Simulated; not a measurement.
# NdP2Ni2, a composed functional: a self-consistent calculation at fixed positions

Program: an electronic-structure code (development build), plane waves with its own PAW datasets. The cell is strained, with displaced atoms. It was generated, and needn't be a real material.

## Input

Lengths are in Å, energies in eV and positions fractional. Keys for the starting density, mixing and convergence are left out.

```yaml
crystal:
  lattice:
    - [-0.035225, 4.056042, 0.052709]
    - [4.153613, -0.035225, -0.043595]
    - [2.111508, 1.947157, -4.74738]
  atoms:
    - { symbol: Nd, position: [0.025777, 0.995496, 0.009045] }
    - { symbol: P, position: [0.398392, 0.376033, 0.220872] }
    - { symbol: P, position: [0.624496, 0.614829, 0.760842] }
    - { symbol: Ni, position: [0.800716, 0.2412, 0.483176] }
    - { symbol: Ni, position: [0.24635, 0.736331, 0.500557] }
kpoints:
  mp_grid: { grid: [5, 5, 4], shift: [0.0, 0.0, 0.0] }
magnetization:
  spin_polarized: false
scf:
  occupations: { method: gaussian, width: 0.0189 }
  lower_state_search: standard
hamiltonian:
  pseudopotentials: { kind: paw }
  xc: { exchange: r2scan, correlation: pbe }
basis:
  ecutwfc: 500
```

## Result

- Free energy: -20553.7486 eV per cell, -4110.7497 eV per atom (its zero depends on the PAW datasets)
- Energy extrapolated to zero smearing: -20553.7474 eV per cell
- Valence electrons: 60
- k-points at the start of the run: 51
- Spin: not polarised

Electrons near each atom are the smooth valence density's integral over a sphere (radii in Å: Nd 1.40, P 1.39, Ni 1.38). The spheres may overlap, only waves up to 11 Å⁻¹ are summed, and the values aren't ionic charges.

| Atom | Electrons |
|---|---|
| Nd 1 | 11.55 |
| P 2 | 4.92 |
| P 3 | 4.87 |
| Ni 4 | 17.76 |
| Ni 5 | 17.75 |

Long-wave Fourier components of the smooth valence density, as its integral over the cell times exp(-iG·r), in electrons:

| h k l | d, Å | Re | Im |
|---|---|---|---|
| 0 0 1 | 4.750 | -21.1 | -2.16 |
| 0 1 1 | 3.835 | 3.18 | -0.76 |
| 0 1 0 | 3.776 | 4.05 | 0.09 |
| 1 0 0 | 3.765 | 9.34 | -1.83 |
| 1 0 1 | 3.695 | 0.77 | -1.41 |
| 1 -1 0 | 2.926 | -16.6 | 4.28 |
| 1 1 1 | 2.877 | -17.3 | -0.43 |
| 0 1 2 | 2.544 | 8.65 | 0.14 |
| 1 -1 -1 | 2.529 | 28.9 | -7.24 |
| 1 0 -1 | 2.528 | 0.79 | 0.42 |
| 0 1 -1 | 2.493 | 7.90 | 0.42 |
| 1 1 0 | 2.465 | 29.1 | -2.53 |
| 1 0 2 | 2.465 | 7.32 | -1.34 |
| 1 1 2 | 2.457 | 29.3 | -0.56 |

This state isn't known to be the ground state.
